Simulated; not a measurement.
# Nb, PBE: a self-consistent calculation at fixed positions

Program: an electronic-structure code (development build), plane waves with its own PAW datasets. The system is an isolated atom, molecule or cluster in a periodic box.

## Input

Lengths are in Å, energies in eV and positions fractional. Keys for the starting density, mixing and convergence are left out.

```yaml
crystal:
  lattice:
    - [9.468969, 0.0, 0.0]
    - [0.0, 9.468969, 0.0]
    - [0.0, 0.0, 9.468969]
  atoms:
    - { symbol: Nb, position: [0.5, 0.5, 0.5], spin: 5.0 }
kpoints:
  mp_grid: { grid: [1, 1, 1], shift: [0.0, 0.0, 0.0] }
magnetization:
  spin_polarized: true
scf:
  occupations: { method: fermi_dirac, width: 0.0149 }
hamiltonian:
  pseudopotentials: { kind: paw }
  xc: pbe
basis:
  ecutwfc: 420
```

## Result

- Free energy: -4545.3199 eV per cell, -4545.3199 eV per atom (its zero depends on the PAW datasets)
- Energy extrapolated to zero smearing: -4545.3095 eV per cell
- Valence electrons: 13
- k-points at the start of the run: 1 (the crystal's symmetry wasn't imposed)
- Spin: collinear
- Total spin moment of the cell: about 5.0 μB

Electrons near each atom are the smooth valence density's integral over a sphere (radii in Å: Nb 1.40). The spheres may overlap, only waves up to 11 Å⁻¹ are summed, and the values aren't ionic charges. The spin moments are the program's own, from other spheres that don't overlap.

| Atom | Electrons | Spin moment, μB |
|---|---|---|
| Nb 1 | 11.09 | 4.98 |

Long-wave Fourier components of the smooth valence density, as its integral over the cell times exp(-iG·r), in electrons:

| h k l | d, Å | Re | Im |
|---|---|---|---|
| 0 0 1 | 9.469 | -12.0 | 0.00 |
| 0 1 0 | 9.469 | -12.0 | 0.00 |
| 1 0 0 | 9.469 | -12.0 | 0.00 |
| 0 1 1 | 6.696 | 11.1 | 0.00 |
| 0 1 -1 | 6.696 | 11.1 | 0.00 |
| 1 0 1 | 6.696 | 11.1 | 0.00 |
| 1 0 -1 | 6.696 | 11.1 | 0.00 |
| 1 1 0 | 6.696 | 11.1 | 0.00 |
| 1 -1 0 | 6.696 | 11.1 | 0.00 |
| 1 1 1 | 5.467 | -10.4 | 0.00 |
| 1 1 -1 | 5.467 | -10.4 | 0.00 |
| 1 -1 1 | 5.467 | -10.4 | 0.00 |
| 1 -1 -1 | 5.467 | -10.4 | 0.00 |
| 0 0 2 | 4.734 | 9.72 | 0.00 |

This state isn't known to be the ground state.
